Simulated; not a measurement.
# O3TiLa, B3LYP: a self-consistent calculation at fixed positions

Program: an electronic-structure code (development build), plane waves with its own PAW datasets. The cell matches entry 4124868 of the Crystallography Open Database, at 0.969 times its volume per atom.

## Input

Lengths are in Å, energies in eV and positions fractional. Keys for the starting density, mixing and convergence are left out.

```yaml
crystal:
  lattice:
    - [3.87926037, 0.0, 0.0]
    - [0.0, 3.87926037, 0.0]
    - [0.0, 0.0, 3.87926037]
  atoms:
    - { symbol: O, position: [0.5, 0.5, 0.0] }
    - { symbol: O, position: [0.0, 0.5, 0.5] }
    - { symbol: O, position: [0.5, 0.0, 0.5] }
    - { symbol: Ti, position: [0.5, 0.5, 0.5], spin: 1.0 }
    - { symbol: La, position: [0.0, 0.0, 0.0] }
kpoints:
  mp_grid: { grid: [3, 3, 3], shift: [0, 0, 0] }
magnetization:
  spin_polarized: true
scf:
  occupations: { method: fermi_dirac }
hamiltonian:
  pseudopotentials: { kind: paw }
  xc: b3lyp
basis:
  ecutwfc: 420
```

## Result

The hybrid ran on the mesh above. Its free energy and density were then corrected to a 5×5×5 mesh, by adding the change that a BLYP run showed between the two meshes.

- Free energy: -10487.7056 eV per cell, -2097.5411 eV per atom (its zero depends on the PAW datasets)
- Valence electrons: 41
- Spin: collinear
- Total spin moment of the cell: about 0.2 μB

Electrons near each atom are the smooth valence density's integral over a sphere (radii in Å: O 0.95, Ti 1.40, La 1.40). The spheres may overlap, only waves up to 11 Å⁻¹ are summed, and the values aren't ionic charges. The spin moments are the program's own, from other spheres that don't overlap.

| Atom | Electrons | Spin moment, μB |
|---|---|---|
| O 1 | 5.83 | 0.00 |
| O 2 | 5.83 | 0.01 |
| O 3 | 5.83 | 0.00 |
| Ti 4 | 12.36 | 0.11 |
| La 5 | 8.10 | 0.01 |

Long-wave Fourier components of the smooth valence density, as its integral over the cell times exp(-iG·r), in electrons:

| h k l | d, Å | Re | Im |
|---|---|---|---|
| 0 0 1 | 3.879 | -8.08 | 0.00 |
| 0 1 0 | 3.879 | -8.08 | 0.00 |
| 1 0 0 | 3.879 | -8.07 | 0.00 |
| 0 1 1 | 2.743 | 5.88 | 0.00 |
| 0 1 -1 | 2.743 | 5.83 | 0.00 |
| 1 0 1 | 2.743 | 5.85 | 0.00 |
| 1 0 -1 | 2.743 | 5.85 | 0.00 |
| 1 1 0 | 2.743 | 5.85 | 0.00 |
| 1 -1 0 | 2.743 | 5.85 | 0.00 |
| 1 1 1 | 2.240 | 7.26 | 0.00 |
| 1 1 -1 | 2.240 | 7.28 | 0.00 |
| 1 -1 1 | 2.240 | 7.28 | 0.00 |
| 1 -1 -1 | 2.240 | 7.26 | 0.00 |
| 0 0 2 | 1.940 | 14.6 | 0.00 |

This state isn't known to be the ground state. A hybrid can settle in a wrong state on a partly filled d or f shell, so these values are doubtful.
